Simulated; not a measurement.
# YRu2Ge2, BLYP: a self-consistent calculation at fixed positions

Program: an electronic-structure code (development build), plane waves with its own PAW datasets. The cell matches entry 1538035 of the Crystallography Open Database, at 1.044 times its volume per atom.

## Input

Lengths are in Å, energies in eV and positions fractional. Keys for the starting density, mixing and convergence are left out.

```yaml
crystal:
  lattice:
    - [0.0, 4.285942, 0.0]
    - [4.285942, 0.0, 0.0]
    - [2.142971, 2.142971, -4.989445]
  atoms:
    - { symbol: "Y", position: [0.0, 0.0, 0.0] }
    - { symbol: Ru, position: [0.75, 0.25, 0.5] }
    - { symbol: Ru, position: [0.25, 0.75, 0.5] }
    - { symbol: Ge, position: [0.371, 0.371, 0.258] }
    - { symbol: Ge, position: [0.629, 0.629, 0.742] }
kpoints:
  mp_grid: { grid: [5, 5, 4], shift: [0.5, 0.5, 0.0] }
magnetization:
  spin_polarized: false
scf:
  occupations: { method: fermi_dirac, width: 0.0375 }
  lower_state_search: "off"
hamiltonian:
  pseudopotentials: { kind: paw }
  xc: blyp
basis:
  ecutwfc: 420
```

## Result

- Free energy: -24259.3513 eV per cell, -4851.8703 eV per atom (its zero depends on the PAW datasets)
- Energy extrapolated to zero smearing: -24259.3438 eV per cell
- Valence electrons: 71
- k-points at the start of the run: 33
- Spin: not polarised

Electrons near each atom are the smooth valence density's integral over a sphere (radii in Å: Y 1.40, Ru 1.40, Ge 1.40). The spheres may overlap, only waves up to 11 Å⁻¹ are summed, and the values aren't ionic charges.

| Atom | Electrons |
|---|---|
| Y 1 | 8.75 |
| Ru 2 | 15.34 |
| Ru 3 | 15.34 |
| Ge 4 | 13.46 |
| Ge 5 | 13.46 |

Long-wave Fourier components of the smooth valence density, as its integral over the cell times exp(-iG·r), in electrons:

| h k l | d, Å | Re | Im |
|---|---|---|---|
| 0 0 1 | 4.989 | -19.7 | 0.00 |
| 0 1 0 | 3.938 | -8.46 | 0.00 |
| 0 1 1 | 3.938 | -8.46 | 0.00 |
| 1 0 0 | 3.938 | -8.46 | 0.00 |
| 1 0 1 | 3.938 | -8.46 | 0.00 |
| 1 1 1 | 3.031 | 5.18 | 0.00 |
| 1 -1 0 | 3.031 | 5.19 | 0.00 |
| 0 1 2 | 2.628 | 18.0 | 0.00 |
| 0 1 -1 | 2.628 | 18.0 | 0.00 |
| 1 0 2 | 2.628 | 18.0 | 0.00 |
| 1 0 -1 | 2.628 | 18.0 | 0.00 |
| 1 1 0 | 2.590 | 20.1 | 0.00 |
| 1 1 2 | 2.590 | 20.1 | 0.00 |
| 1 -1 1 | 2.590 | 20.1 | 0.00 |

This state isn't known to be the ground state.
